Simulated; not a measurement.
# K8F7, r2SCAN: a self-consistent calculation at fixed positions

Program: an electronic-structure code (development build), plane waves with its own PAW datasets. The cell is a crystal's, with a point defect. It was generated, and needn't be a real material.

## Input

Lengths are in Å, energies in eV and positions fractional. Keys for the starting density, mixing and convergence are left out.

```yaml
crystal:
  lattice:
    - [0.0, 5.37314704, 5.37314704]
    - [5.37314704, 0.0, 5.37314704]
    - [5.37314704, 5.37314704, 0.0]
  atoms:
    - { symbol: K, position: [0.0, 0.0, 0.0] }
    - { symbol: K, position: [0.010049773, 0.010049773, 0.489950227], spin: 0.1667 }
    - { symbol: K, position: [0.010049773, 0.489950227, 0.010049773], spin: 0.1667 }
    - { symbol: K, position: [0.010049773, 0.489950227, 0.489950227], spin: 0.1667 }
    - { symbol: K, position: [0.489950227, 0.010049773, 0.010049773], spin: 0.1667 }
    - { symbol: K, position: [0.489950227, 0.010049773, 0.489950227], spin: 0.1667 }
    - { symbol: K, position: [0.489950227, 0.489950227, 0.010049773], spin: 0.1667 }
    - { symbol: K, position: [0.5, 0.5, 0.5] }
    - { symbol: F, position: [0.25, 0.25, 0.25] }
    - { symbol: F, position: [0.25, 0.25, 0.75] }
    - { symbol: F, position: [0.25, 0.75, 0.25] }
    - { symbol: F, position: [0.25, 0.75, 0.75] }
    - { symbol: F, position: [0.75, 0.25, 0.25] }
    - { symbol: F, position: [0.75, 0.25, 0.75] }
    - { symbol: F, position: [0.75, 0.75, 0.25] }
kpoints:
  mp_grid: { grid: [3, 3, 3], shift: [0.0, 0.0, 0.0] }
magnetization:
  spin_polarized: true
scf:
  occupations: { method: fermi_dirac }
hamiltonian:
  pseudopotentials: { kind: paw }
  xc: r2scan
basis:
  ecutwfc: 500
```

## Result

- Free energy: -18028.0541 eV per cell, -1201.8703 eV per atom (its zero depends on the PAW datasets)
- Energy extrapolated to zero smearing: -18028.0491 eV per cell
- Valence electrons: 121
- k-points at the start of the run: 4
- Spin: collinear
- Total spin moment of the cell: about 1.0 μB

Electrons near each atom are the smooth valence density's integral over a sphere (radii in Å: K 1.40, F 0.96). The spheres may overlap, only waves up to 11 Å⁻¹ are summed, and the values aren't ionic charges. The spin moments are the program's own, from other spheres that don't overlap.

| Atom | Electrons | Spin moment, μB |
|---|---|---|
| K 1 | 7.86 | 0.00 |
| K 2 | 7.87 | 0.01 |
| K 3 | 7.87 | 0.01 |
| K 4 | 7.87 | 0.01 |
| K 5 | 7.87 | 0.01 |
| K 6 | 7.87 | 0.01 |
| K 7 | 7.87 | 0.01 |
| K 8 | 7.86 | 0.00 |
| F 9 | 6.74 | 0.01 |
| F 10 | 6.71 | 0.01 |
| F 11 | 6.71 | 0.01 |
| F 12 | 6.71 | 0.01 |
| F 13 | 6.71 | 0.01 |
| F 14 | 6.71 | 0.01 |
| F 15 | 6.71 | 0.01 |

Long-wave Fourier components of the smooth valence density, as its integral over the cell times exp(-iG·r), in electrons:

| h k l | d, Å | Re | Im |
|---|---|---|---|
| 1 1 1 | 6.204 | 0.00 | 9.47 |
| 0 0 1 | 6.204 | 0.00 | -9.47 |
| 0 1 0 | 6.204 | 0.00 | -9.47 |
| 1 0 0 | 6.204 | 0.00 | -9.47 |
| 0 1 1 | 5.373 | 6.48 | 0.00 |
| 1 0 1 | 5.373 | 6.48 | 0.00 |
| 1 1 0 | 5.373 | 6.48 | 0.00 |
| 1 1 2 | 3.799 | -5.88 | 0.00 |
| 1 2 1 | 3.799 | -5.88 | 0.00 |
| 1 -1 0 | 3.799 | -5.88 | 0.00 |
| 2 1 1 | 3.799 | -5.88 | 0.00 |
| 0 1 -1 | 3.799 | -5.88 | 0.00 |
| 1 0 -1 | 3.799 | -5.88 | 0.00 |
| 1 2 2 | 3.240 | 0.00 | -5.06 |

This state isn't known to be the ground state.
